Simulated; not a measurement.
# Si4Zr4, a composed functional: a self-consistent calculation at fixed positions

Program: an electronic-structure code (development build), plane waves with its own PAW datasets. The cell is a known structure type with other elements put in, at an estimated volume. It was generated, and needn't be a real material.

## Input

Lengths are in Å, energies in eV and positions fractional. Keys for the starting density, mixing and convergence are left out.

```yaml
crystal:
  lattice:
    - [6.760362, 0.0, 0.0]
    - [0.0, 3.701566, 0.0]
    - [0.0, 0.0, 5.125471]
  atoms:
    - { symbol: Si, position: [0.04, 0.25, 0.63] }
    - { symbol: Si, position: [0.46, 0.75, 0.13] }
    - { symbol: Si, position: [0.54, 0.25, 0.87] }
    - { symbol: Si, position: [0.96, 0.75, 0.37] }
    - { symbol: Zr, position: [0.178, 0.25, 0.124] }
    - { symbol: Zr, position: [0.322, 0.75, 0.624] }
    - { symbol: Zr, position: [0.678, 0.25, 0.376] }
    - { symbol: Zr, position: [0.822, 0.75, 0.876] }
kpoints:
  mp_grid: { grid: [3, 5, 4], shift: [0.5, 0.0, 0.5] }
magnetization:
  spin_polarized: false
scf:
  occupations: { method: fermi_dirac }
  lower_state_search: "off"
hamiltonian:
  pseudopotentials: { kind: paw }
  xc:
    exchange: { pbe: { weight: 1.0, kappa: 0.869, mu: 0.1727 } }
    correlation: pbesol
basis:
  ecutwfc: 420
```

## Result

- Free energy: -19177.0814 eV per cell, -2397.1352 eV per atom (its zero depends on the PAW datasets)
- Energy extrapolated to zero smearing: -19177.0367 eV per cell
- Valence electrons: 64
- k-points at the start of the run: 12
- Spin: not polarised

Electrons near each atom are the smooth valence density's integral over a sphere (radii in Å: Si 1.40, Zr 1.40). The spheres may overlap, only waves up to 11 Å⁻¹ are summed, and the values aren't ionic charges.

| Atom | Electrons |
|---|---|
| Si 1 | 4.01 |
| Si 2 | 4.01 |
| Si 3 | 4.01 |
| Si 4 | 4.01 |
| Zr 5 | 10.33 |
| Zr 6 | 10.33 |
| Zr 7 | 10.33 |
| Zr 8 | 10.33 |

Long-wave Fourier components of the smooth valence density, as its integral over the cell times exp(-iG·r), in electrons:

| h k l | d, Å | Re | Im |
|---|---|---|---|
| 1 0 1 | 4.084 | 4.57 | 0.00 |
| 1 0 -1 | 4.084 | 4.57 | 0.00 |
| 2 0 0 | 3.380 | -11.6 | 0.00 |
| 0 1 1 | 3.001 | -13.5 | 0.00 |
| 0 1 -1 | 3.001 | 13.5 | 0.00 |
| 2 0 1 | 2.822 | -10.8 | 0.00 |
| 2 0 -1 | 2.822 | 10.8 | 0.00 |
| 1 1 1 | 2.743 | -13.0 | 0.00 |
| 1 1 -1 | 2.743 | -13.0 | 0.00 |
| 1 -1 1 | 2.743 | 13.0 | 0.00 |
| 1 -1 -1 | 2.743 | 13.0 | 0.00 |
| 0 0 2 | 2.563 | 0.03 | 0.00 |
| 2 1 0 | 2.496 | -15.6 | 0.00 |
| 2 -1 0 | 2.496 | 15.6 | 0.00 |

This state isn't known to be the ground state.
